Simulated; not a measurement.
# Zn2Br3Ta, PBE: a self-consistent calculation at fixed positions

Program: an electronic-structure code (development build), plane waves with its own PAW datasets. The cell is a crystal's, with a point defect. It was generated, and needn't be a real material.

## Input

Lengths are in Å, energies in eV and positions fractional. Keys for the starting density, mixing and convergence are left out.

```yaml
crystal:
  lattice:
    - [5.802787, 3.369873, -0.008348]
    - [-1.916804, 3.339633, -0.016792]
    - [1.940987, 1.096295, 6.281945]
  atoms:
    - { symbol: Zn, position: [0.017071, 0.942574, 0.016061] }
    - { symbol: Zn, position: [0.495579, 0.520344, 0.030356] }
    - { symbol: Br, position: [0.288993, 0.4688, 0.727722] }
    - { symbol: Br, position: [0.745442, 0.987944, 0.767474] }
    - { symbol: Br, position: [0.258702, 0.978094, 0.241426] }
    - { symbol: Ta, position: [0.707956, 0.439996, 0.2475] }
kpoints:
  mp_grid: { grid: [3, 5, 3], shift: [0.0, 0.5, 0.5] }
magnetization:
  spin_polarized: false
scf:
  occupations: { method: fermi_dirac }
  lower_state_search: "off"
hamiltonian:
  pseudopotentials: { kind: paw }
  xc: pbe
basis:
  ecutwfc: 420
```

## Result

- Free energy: -24917.2736 eV per cell, -4152.8789 eV per atom (its zero depends on the PAW datasets)
- Energy extrapolated to zero smearing: -24917.1965 eV per cell
- Valence electrons: 58
- k-points at the start of the run: 23
- Spin: not polarised

Electrons near each atom are the smooth valence density's integral over a sphere (radii in Å: Zn 1.40, Br 1.40, Ta 1.40). The spheres may overlap, only waves up to 11 Å⁻¹ are summed, and the values aren't ionic charges.

| Atom | Electrons |
|---|---|
| Zn 1 | 11.07 |
| Zn 2 | 11.41 |
| Br 3 | 5.98 |
| Br 4 | 6.00 |
| Br 5 | 6.10 |
| Ta 6 | 10.80 |

Long-wave Fourier components of the smooth valence density, as its integral over the cell times exp(-iG·r), in electrons:

| h k l | d, Å | Re | Im |
|---|---|---|---|
| 1 0 0 | 6.327 | -4.68 | 3.43 |
| 0 0 1 | 6.285 | 21.8 | -8.20 |
| 1 0 1 | 5.460 | 4.29 | 2.34 |
| 1 0 -1 | 3.861 | -3.56 | -2.21 |
| 0 1 0 | 3.850 | -4.02 | 1.61 |
| 2 0 1 | 3.302 | 12.3 | -1.04 |
| 1 1 0 | 3.300 | 21.6 | -1.02 |
| 0 1 -1 | 3.296 | 1.61 | 0.01 |
| 1 0 2 | 3.284 | 1.49 | -3.06 |
| 1 -1 0 | 3.278 | 16.7 | -6.54 |
| 0 1 1 | 3.271 | -0.84 | 8.45 |
| 2 0 0 | 3.163 | 2.23 | -3.08 |
| 1 -1 1 | 3.148 | 0.09 | -2.67 |
| 1 1 1 | 3.146 | 2.16 | -6.17 |

This state isn't known to be the ground state.
